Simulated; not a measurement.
# Pt7Ni, PBE: a self-consistent calculation at fixed positions

Program: an electronic-structure code (development build), plane waves with its own PAW datasets. The cell is a known structure type with other elements put in, then strained and with its atoms displaced. It was generated, and needn't be a real material.

## Input

Lengths are in Å, energies in eV and positions fractional. Keys for the starting density, mixing and convergence are left out.

```yaml
crystal:
  lattice:
    - [-0.023317, 3.935753, 3.915933]
    - [3.886472, -0.003338, 3.895953]
    - [3.89876, 3.928061, -0.015625]
  atoms:
    - { symbol: Pt, position: [0.481627, 0.515545, 0.493427] }
    - { symbol: Pt, position: [0.512324, 0.977046, 0.025924] }
    - { symbol: Pt, position: [0.52723, 0.987232, 0.505514] }
    - { symbol: Pt, position: [0.981538, 0.490315, 0.510252] }
    - { symbol: Pt, position: [0.009577, 0.515192, 0.993278] }
    - { symbol: Pt, position: [0.481898, 0.502133, 0.000426] }
    - { symbol: Pt, position: [0.010683, 0.996415, 0.50025] }
    - { symbol: Ni, position: [0.005666, 0.004321, 0.000807] }
kpoints:
  mp_grid: { grid: [4, 4, 4], shift: [0.0, 0.5, 0.0] }
magnetization:
  spin_polarized: true
  magnetic_field: -10.31
scf:
  occupations: { method: fermi_dirac }
hamiltonian:
  pseudopotentials: { kind: paw }
  xc: pbe
basis:
  ecutwfc: 420
```

## Result

- Free energy: -93500.7579 eV per cell, -11687.5947 eV per atom (its zero depends on the PAW datasets)
- Energy extrapolated to zero smearing: -93500.5405 eV per cell
- Valence electrons: 144
- k-points at the start of the run: 32
- Spin: collinear
- Total spin moment of the cell: about -1.8 μB

Electrons near each atom are the smooth valence density's integral over a sphere (radii in Å: Pt 1.40, Ni 1.38). The spheres may overlap, only waves up to 11 Å⁻¹ are summed, and the values aren't ionic charges. The spin moments are the program's own, from other spheres that don't overlap.

| Atom | Electrons | Spin moment, μB |
|---|---|---|
| Pt 1 | 17.13 | -0.09 |
| Pt 2 | 17.09 | -0.13 |
| Pt 3 | 17.06 | -0.13 |
| Pt 4 | 17.07 | -0.14 |
| Pt 5 | 17.08 | -0.15 |
| Pt 6 | 17.07 | -0.14 |
| Pt 7 | 17.08 | -0.13 |
| Ni 8 | 17.51 | -0.91 |

Long-wave Fourier components of the smooth valence density, as its integral over the cell times exp(-iG·r), in electrons:

| h k l | d, Å | Re | Im |
|---|---|---|---|
| 1 0 0 | 4.543 | 1.79 | -0.45 |
| 0 0 1 | 4.531 | 1.37 | -0.98 |
| 0 1 0 | 4.512 | 1.48 | 5.13 |
| 1 1 1 | 4.507 | 1.44 | 2.92 |
| 1 0 1 | 3.934 | 1.93 | 0.42 |
| 1 1 0 | 3.914 | 2.23 | 0.06 |
| 0 1 1 | 3.904 | 1.90 | -1.48 |
| 1 0 -1 | 2.777 | 3.13 | -5.22 |
| 2 1 1 | 2.776 | 3.26 | 4.64 |
| 1 -1 0 | 2.775 | 3.24 | 6.18 |
| 0 1 -1 | 2.773 | 2.53 | 2.70 |
| 1 1 2 | 2.767 | 3.39 | 4.91 |
| 1 2 1 | 2.752 | 2.94 | -6.93 |
| 2 0 1 | 2.374 | 3.97 | -1.74 |

This state isn't known to be the ground state.
